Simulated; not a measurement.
# I2Sn2, HSE06: a self-consistent calculation at fixed positions

Program: an electronic-structure code (development build), plane waves with its own PAW datasets. The cell is a known structure type with other elements put in, at an estimated volume. It was generated, and needn't be a real material.

## Input

Lengths are in Å, energies in eV and positions fractional. Keys for the starting density, mixing and convergence are left out.

```yaml
crystal:
  lattice:
    - [5.1306, 0.0, 0.0]
    - [-2.5653, 4.443235, 0.0]
    - [0.0, 0.0, 6.227741]
  atoms:
    - { symbol: I, position: [0.0, 0.0, 0.0] }
    - { symbol: I, position: [0.0, 0.0, 0.5] }
    - { symbol: Sn, position: [0.33333, 0.66667, 0.25] }
    - { symbol: Sn, position: [0.66666, 0.33333, 0.75] }
kpoints:
  mp_grid: { grid: [2, 2, 2], shift: [0, 0, 0] }
magnetization:
  spin_polarized: false
scf:
  occupations: { method: gaussian, width: 0.2734 }
hamiltonian:
  pseudopotentials: { kind: paw }
  xc: hse06
basis:
  ecutwfc: 420
```

## Result

The hybrid ran on the mesh above. Its free energy and density were then corrected to a 4×4×3 mesh, by adding the change that a PBE run showed between the two meshes.

- Free energy: -27088.9880 eV per cell, -6772.2470 eV per atom (its zero depends on the PAW datasets)
- Valence electrons: 62
- k-points at the start of the run: 4
- Spin: not polarised

Electrons near each atom are the smooth valence density's integral over a sphere (radii in Å: I 1.40, Sn 1.40). The spheres may overlap, only waves up to 11 Å⁻¹ are summed, and the values aren't ionic charges.

| Atom | Electrons |
|---|---|
| I 1 | 15.12 |
| I 2 | 15.12 |
| Sn 3 | 11.95 |
| Sn 4 | 11.95 |

Long-wave Fourier components of the smooth valence density, as its integral over the cell times exp(-iG·r), in electrons:

| h k l | d, Å | Re | Im |
|---|---|---|---|
| 0 1 0 | 4.443 | 15.8 | 0.00 |
| 1 0 0 | 4.443 | 15.8 | 0.00 |
| 1 -1 0 | 4.443 | 15.8 | 0.00 |
| 0 1 1 | 3.617 | 16.1 | 0.00 |
| 0 1 -1 | 3.617 | -16.1 | 0.00 |
| 1 0 1 | 3.617 | -16.1 | 0.00 |
| 1 0 -1 | 3.617 | 16.1 | 0.00 |
| 1 -1 1 | 3.617 | 16.1 | 0.00 |
| 1 -1 -1 | 3.617 | -16.1 | 0.00 |
| 0 0 2 | 3.114 | 4.21 | 0.00 |
| 1 1 0 | 2.565 | 31.4 | 0.00 |
| 1 -2 0 | 2.565 | 31.4 | 0.00 |
| 2 -1 0 | 2.565 | 31.4 | 0.00 |
| 0 1 2 | 2.550 | 24.2 | 0.00 |

This state isn't known to be the ground state.
